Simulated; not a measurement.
# BaGaHSn, PBE: a self-consistent calculation at fixed positions

Program: an electronic-structure code (development build), plane waves with its own PAW datasets. The cell is a slab in vacuum. It was generated, and needn't be a real material.

## Input

Lengths are in Å, energies in eV and positions fractional. Keys for the starting density, mixing and convergence are left out.

```yaml
crystal:
  lattice:
    - [4.647826, 0.0, 0.0]
    - [-0.0268, 5.256801, 0.0]
    - [0.0, 0.0, 14.513106]
  atoms:
    - { symbol: Ba, position: [0.758378, 0.019946, 0.131989] }
    - { symbol: Ga, position: [0.31973, 0.545229, 0.035014] }
    - { symbol: H, position: [0.226404, 0.898003, 0.047986] }
    - { symbol: Sn, position: [0.279225, 0.458471, 0.227621] }
kpoints:
  mp_grid: { grid: [4, 4, 1], shift: [0.5, 0.5, 0.0] }
magnetization:
  spin_polarized: false
scf:
  occupations: { method: fermi_dirac }
  lower_state_search: "off"
hamiltonian:
  pseudopotentials: { kind: paw }
  xc: pbe
basis:
  ecutwfc: 420
```

## Result

- Free energy: -15771.7224 eV per cell, -3942.9306 eV per atom (its zero depends on the PAW datasets)
- Energy extrapolated to zero smearing: -15771.6476 eV per cell
- Valence electrons: 38
- k-points at the start of the run: 8
- Spin: not polarised

Electrons near each atom are the smooth valence density's integral over a sphere (radii in Å: Ba 1.40, Ga 1.40, H 0.66, Sn 1.40). The spheres may overlap, only waves up to 11 Å⁻¹ are summed, and the values aren't ionic charges.

| Atom | Electrons |
|---|---|
| Ba 1 | 7.34 |
| Ga 2 | 11.73 |
| H 3 | 0.62 |
| Sn 4 | 12.11 |

Long-wave Fourier components of the smooth valence density, as the integral over the cell of the density times exp(-iG·r), in electrons:

| h k l | d, Å | Re | Im |
|---|---|---|---|
| 0 0 1 | 14.513 | 21.6 | -23.5 |
| 0 0 2 | 7.257 | -1.11 | -17.1 |
| 0 1 0 | 5.257 | -14.6 | -0.10 |
| 0 1 1 | 4.943 | -9.62 | 10.8 |
| 0 1 -1 | 4.943 | -4.39 | -5.52 |
| 0 0 3 | 4.838 | -0.36 | -1.24 |
| 1 0 0 | 4.648 | -6.21 | -15.6 |
| 1 0 1 | 4.426 | -13.0 | -5.37 |
| 1 0 -1 | 4.426 | 4.13 | -10.7 |
| 0 1 2 | 4.257 | 0.71 | 7.05 |
| 0 1 -2 | 4.257 | 0.37 | 4.46 |
| 1 0 2 | 3.914 | -4.33 | 1.81 |
| 1 0 -2 | 3.914 | 0.05 | -2.23 |
| 0 0 4 | 3.628 | 9.84 | -2.50 |

This state isn't known to be the ground state.
